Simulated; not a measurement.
# O24Ni4Sr8Mo4, r2SCAN: a self-consistent calculation at fixed positions

Program: an electronic-structure code (development build), plane waves with its own PAW datasets. The cell is a slab in vacuum. It was generated, and needn't be a real material.

## Input

Lengths are in Å, energies in eV and positions fractional. Keys for the starting density, mixing and convergence are left out.

```yaml
crystal:
  lattice:
    - [5.616421, 0.0, 0.0]
    - [2.881729, -4.698439, 0.0]
    - [0.0, 0.0, 33.98438392]
  atoms:
    - { symbol: O, position: [0.288244, 0.790499, 0.25011488] }
    - { symbol: O, position: [0.609401, 0.123388, 0.38248394] }
    - { symbol: O, position: [0.885479, 0.468982, 0.51744407] }
    - { symbol: O, position: [0.209581, 0.819784, 0.64946515] }
    - { symbol: O, position: [0.77104, 0.301214, 0.25158226] }
    - { symbol: O, position: [0.086456, 0.648452, 0.38446217] }
    - { symbol: O, position: [0.399042, 0.968646, 0.51812377] }
    - { symbol: O, position: [0.692733, 0.33698, 0.65054083] }
    - { symbol: O, position: [0.93525, 0.448346, 0.31545558] }
    - { symbol: O, position: [0.250444, 0.805253, 0.4497763] }
    - { symbol: O, position: [0.538181, 0.154106, 0.58602296] }
    - { symbol: O, position: [0.841179, 0.49926, 0.71613352] }
    - { symbol: O, position: [0.424891, 0.980185, 0.31960917] }
    - { symbol: O, position: [0.75721, 0.294851, 0.44904603] }
    - { symbol: O, position: [0.041406, 0.6642, 0.58510585] }
    - { symbol: O, position: [0.37064, 0.981146, 0.71507584] }
    - { symbol: O, position: [0.438433, 0.467925, 0.31698896] }
    - { symbol: O, position: [0.750957, 0.808903, 0.45009343] }
    - { symbol: O, position: [0.061238, 0.142495, 0.58305991] }
    - { symbol: O, position: [0.36622, 0.489506, 0.71557639] }
    - { symbol: O, position: [0.789472, 0.777582, 0.25054772] }
    - { symbol: O, position: [0.108363, 0.132393, 0.38206995] }
    - { symbol: O, position: [0.385141, 0.486501, 0.51633068] }
    - { symbol: O, position: [0.699421, 0.817055, 0.64914201] }
    - { symbol: Ni, position: [0.602874, 0.62661, 0.28266394] }
    - { symbol: Ni, position: [0.91881, 0.97167, 0.41639411] }
    - { symbol: Ni, position: [0.210758, 0.311663, 0.549892] }
    - { symbol: Ni, position: [0.518333, 0.658886, 0.68511012] }
    - { symbol: Sr, position: [0.282636, 0.278488, 0.25196197] }
    - { symbol: Sr, position: [0.582572, 0.644099, 0.38394618] }
    - { symbol: Sr, position: [0.885285, 0.986639, 0.51870232] }
    - { symbol: Sr, position: [0.21255, 0.326183, 0.64989713] }
    - { symbol: Sr, position: [0.938103, 0.964099, 0.31751523] }
    - { symbol: Sr, position: [0.239597, 0.312728, 0.45206566] }
    - { symbol: Sr, position: [0.536047, 0.652619, 0.5838596] }
    - { symbol: Sr, position: [0.855965, 0.99166, 0.71586867] }
    - { symbol: Mo, position: [0.265292, 0.304767, 0.35095484] }
    - { symbol: Mo, position: [0.575274, 0.647367, 0.4844493] }
    - { symbol: Mo, position: [0.880362, 0.984157, 0.61709607] }
    - { symbol: Mo, position: [0.176608, 0.322344, 0.74988512] }
kpoints:
  mp_grid: { grid: [4, 4, 1], shift: [0.0, 0.5, 0.0] }
magnetization:
  spin_polarized: false
scf:
  occupations: { method: cold, width: 0.0483 }
  lower_state_search: "off"
hamiltonian:
  pseudopotentials: { kind: paw }
  xc: r2scan
efield:
  axis: 3
  dipole_correction: true
basis:
  ecutwfc: 500
```

## Result

- Free energy: -85356.8558 eV per cell, -2133.9214 eV per atom (its zero depends on the PAW datasets)
- Energy extrapolated to zero smearing: -85356.8559 eV per cell
- Valence electrons: 352
- k-points at the start of the run: 8
- Spin: not polarised

Electrons near each atom are the smooth valence density's integral over a sphere (radii in Å: O 0.95, Ni 1.38, Sr 1.40, Mo 1.40). The spheres may overlap, only waves up to 11 Å⁻¹ are summed, and the values aren't ionic charges.

| Atom | Electrons |
|---|---|
| O 1 | 5.48 |
| O 2 | 5.76 |
| O 3 | 5.80 |
| O 4 | 5.77 |
| O 5 | 5.47 |
| O 6 | 5.76 |
| O 7 | 5.78 |
| O 8 | 5.74 |
| O 9 | 5.72 |
| O 10 | 5.74 |
| O 11 | 5.75 |
| O 12 | 5.68 |
| O 13 | 5.77 |
| O 14 | 5.72 |
| O 15 | 5.79 |
| O 16 | 5.70 |
| O 17 | 5.72 |
| O 18 | 5.72 |
| O 19 | 5.74 |
| O 20 | 5.66 |
| O 21 | 5.45 |
| O 22 | 5.76 |
| O 23 | 5.72 |
| O 24 | 5.72 |
| Ni 25 | 18.44 |
| Ni 26 | 18.58 |
| Ni 27 | 18.30 |
| Ni 28 | 18.83 |
| Sr 29 | 7.96 |
| Sr 30 | 8.02 |
| Sr 31 | 8.02 |
| Sr 32 | 8.03 |
| Sr 33 | 8.03 |
| Sr 34 | 8.02 |
| Sr 35 | 8.03 |
| Sr 36 | 8.00 |
| Mo 37 | 13.50 |
| Mo 38 | 13.46 |
| Mo 39 | 13.48 |
| Mo 40 | 12.62 |

Long-wave Fourier components of the smooth valence density, as its integral over the cell times exp(-iG·r), in electrons:

| h k l | d, Å | Re | Im |
|---|---|---|---|
| 0 0 1 | 33.984 | -209 | -7.41 |
| 0 0 2 | 16.992 | -22.0 | -2.23 |
| 0 0 3 | 11.328 | 67.3 | 8.63 |
| 0 0 4 | 8.496 | 20.3 | 3.41 |
| 0 0 5 | 6.797 | -37.0 | -8.63 |
| 0 0 6 | 5.664 | -21.9 | -9.00 |
| 0 0 7 | 4.855 | 33.4 | 20.5 |
| 1 1 0 | 4.854 | -4.99 | -15.9 |
| 1 1 1 | 4.805 | -3.02 | -4.07 |
| 1 1 -1 | 4.805 | 0.62 | 4.70 |
| 1 0 0 | 4.788 | -10.0 | -5.23 |
| 1 0 1 | 4.741 | 9.98 | 4.24 |
| 1 0 -1 | 4.741 | -13.3 | 0.12 |
| 0 1 0 | 4.698 | -12.2 | 2.86 |

This state isn't known to be the ground state.
